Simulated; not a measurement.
# HfSi2Cr2C, a composed functional: a self-consistent calculation at fixed positions

Program: an electronic-structure code (development build), plane waves with its own PAW datasets. The cell is a known structure type with other elements put in, at an estimated volume. It was generated, and needn't be a real material.

## Input

Lengths are in Å, energies in eV and positions fractional. Keys for the starting density, mixing and convergence are left out.

```yaml
crystal:
  lattice:
    - [3.86389, 0.0, 0.0]
    - [0.0, 3.86389, 0.0]
    - [0.0, 0.0, 5.089284]
  atoms:
    - { symbol: Hf, position: [0.0, 0.0, 0.0] }
    - { symbol: Si, position: [0.5, 0.5, 0.224] }
    - { symbol: Si, position: [0.5, 0.5, 0.776] }
    - { symbol: Cr, position: [0.0, 0.5, 0.5] }
    - { symbol: Cr, position: [0.5, 0.0, 0.5] }
    - { symbol: C, position: [0.0, 0.0, 0.5] }
kpoints:
  mp_grid: { grid: [5, 5, 4], shift: [0.5, 0.5, 0.0] }
magnetization:
  spin_polarized: false
scf:
  occupations: { method: fermi_dirac, width: 0.0985 }
  lower_state_search: "off"
hamiltonian:
  pseudopotentials: { kind: paw }
  xc:
    exchange: { pbe: { weight: 1.0, kappa: 0.874, mu: 0.1668 } }
    correlation: pbesol
basis:
  ecutwfc: 420
```

## Result

- Free energy: -23902.0648 eV per cell, -3983.6775 eV per atom (its zero depends on the PAW datasets)
- Energy extrapolated to zero smearing: -23901.9760 eV per cell
- Valence electrons: 66
- k-points at the start of the run: 18
- Spin: not polarised

Electrons near each atom are the smooth valence density's integral over a sphere (radii in Å: Hf 1.40, Si 1.40, Cr 1.40, C 1.06). The spheres may overlap, only waves up to 11 Å⁻¹ are summed, and the values aren't ionic charges.

| Atom | Electrons |
|---|---|
| Hf 1 | 23.88 |
| Si 2 | 3.94 |
| Si 3 | 3.94 |
| Cr 4 | 14.46 |
| Cr 5 | 14.46 |
| C 6 | 4.08 |

Long-wave Fourier components of the smooth valence density, as its integral over the cell times exp(-iG·r), in electrons:

| h k l | d, Å | Re | Im |
|---|---|---|---|
| 0 0 1 | 5.089 | -4.44 | 0.00 |
| 0 1 0 | 3.864 | 19.0 | 0.00 |
| 1 0 0 | 3.864 | 19.0 | 0.00 |
| 0 1 1 | 3.077 | 14.9 | 0.00 |
| 0 1 -1 | 3.077 | 14.9 | 0.00 |
| 1 0 1 | 3.077 | 14.9 | 0.00 |
| 1 0 -1 | 3.077 | 14.9 | 0.00 |
| 1 1 0 | 2.732 | 2.29 | 0.00 |
| 1 -1 0 | 2.732 | 2.29 | 0.00 |
| 0 0 2 | 2.545 | 32.9 | 0.00 |
| 1 1 1 | 2.407 | 28.8 | 0.00 |
| 1 1 -1 | 2.407 | 28.8 | 0.00 |
| 1 -1 1 | 2.407 | 28.8 | 0.00 |
| 1 -1 -1 | 2.407 | 28.8 | 0.00 |

This state isn't known to be the ground state.
